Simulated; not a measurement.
# O6F2K6C2, a composed functional: a self-consistent calculation at fixed positions

Program: an electronic-structure code (development build), plane waves with its own PAW datasets. The cell is strained, with displaced atoms. It was generated, and needn't be a real material.

## Input

Lengths are in Å, energies in eV and positions fractional. Keys for the starting density, mixing and convergence are left out.

```yaml
crystal:
  lattice:
    - [3.682238, 2.19917, 5.339799]
    - [-3.795477, 2.204295, 5.41466]
    - [-0.052181, -4.337245, 5.351276]
  atoms:
    - { symbol: O, position: [0.939485, 0.749346, 0.572409] }
    - { symbol: O, position: [0.562392, 0.952942, 0.751823] }
    - { symbol: O, position: [0.754661, 0.572123, 0.926234] }
    - { symbol: O, position: [0.083495, 0.243886, 0.428007] }
    - { symbol: O, position: [0.444691, 0.079729, 0.25636] }
    - { symbol: O, position: [0.225371, 0.427705, 0.094402] }
    - { symbol: F, position: [0.979884, 0.017444, 0.001729] }
    - { symbol: F, position: [0.499278, 0.493855, 0.49314] }
    - { symbol: K, position: [0.343184, 0.741849, 0.190658] }
    - { symbol: K, position: [0.197126, 0.321302, 0.730619] }
    - { symbol: K, position: [0.748517, 0.185834, 0.326799] }
    - { symbol: K, position: [0.691683, 0.233715, 0.809578] }
    - { symbol: K, position: [0.806092, 0.685601, 0.246753] }
    - { symbol: K, position: [0.233425, 0.826789, 0.687235] }
    - { symbol: C, position: [0.73618, 0.739297, 0.770806] }
    - { symbol: C, position: [0.238912, 0.263486, 0.25388] }
kpoints:
  mp_grid: { grid: [3, 3, 3], shift: [0.5, 0.5, 0.5] }
magnetization:
  spin_polarized: false
scf:
  occupations: { method: fermi_dirac }
  lower_state_search: "off"
hamiltonian:
  pseudopotentials: { kind: paw }
  xc: { exchange: r2scan, correlation: pbesol }
basis:
  ecutwfc: 500
```

## Result

- Free energy: -14832.7240 eV per cell, -927.0453 eV per atom (its zero depends on the PAW datasets)
- Energy extrapolated to zero smearing: -14832.7240 eV per cell
- Valence electrons: 112
- k-points at the start of the run: 14
- Spin: not polarised

Electrons near each atom are the smooth valence density's integral over a sphere (radii in Å: O 0.95, F 0.96, K 1.40, C 1.06). The spheres may overlap, only waves up to 11 Å⁻¹ are summed, and the values aren't ionic charges.

| Atom | Electrons |
|---|---|
| O 1 | 5.71 |
| O 2 | 5.74 |
| O 3 | 6.05 |
| O 4 | 6.05 |
| O 5 | 5.77 |
| O 6 | 6.08 |
| F 7 | 6.75 |
| F 8 | 6.77 |
| K 9 | 7.87 |
| K 10 | 7.87 |
| K 11 | 7.88 |
| K 12 | 7.88 |
| K 13 | 7.86 |
| K 14 | 7.86 |
| C 15 | 5.07 |
| C 16 | 5.88 |

Long-wave Fourier components of the smooth valence density, as the integral over the cell of the density times exp(-iG·r), in electrons:

| h k l | d, Å | Re | Im |
|---|---|---|---|
| 0 1 0 | 6.069 | 0.70 | -2.22 |
| 0 0 1 | 6.041 | -2.02 | -0.84 |
| 1 0 0 | 5.989 | -0.55 | 1.11 |
| 1 1 1 | 5.368 | -2.60 | -0.51 |
| 1 1 0 | 5.096 | -2.97 | 1.65 |
| 0 1 1 | 5.085 | -1.07 | 4.17 |
| 1 0 1 | 5.002 | -0.94 | 4.57 |
| 0 1 -1 | 3.768 | 5.55 | -0.73 |
| 1 0 -1 | 3.764 | 5.60 | 1.37 |
| 1 -1 0 | 3.738 | 5.06 | 1.92 |
| 1 2 1 | 3.455 | 25.6 | -0.34 |
| 1 1 2 | 3.416 | 25.7 | 0.44 |
| 2 1 1 | 3.400 | 24.6 | 2.46 |
| 1 1 -1 | 3.209 | 0.17 | -2.23 |

This state isn't known to be the ground state.
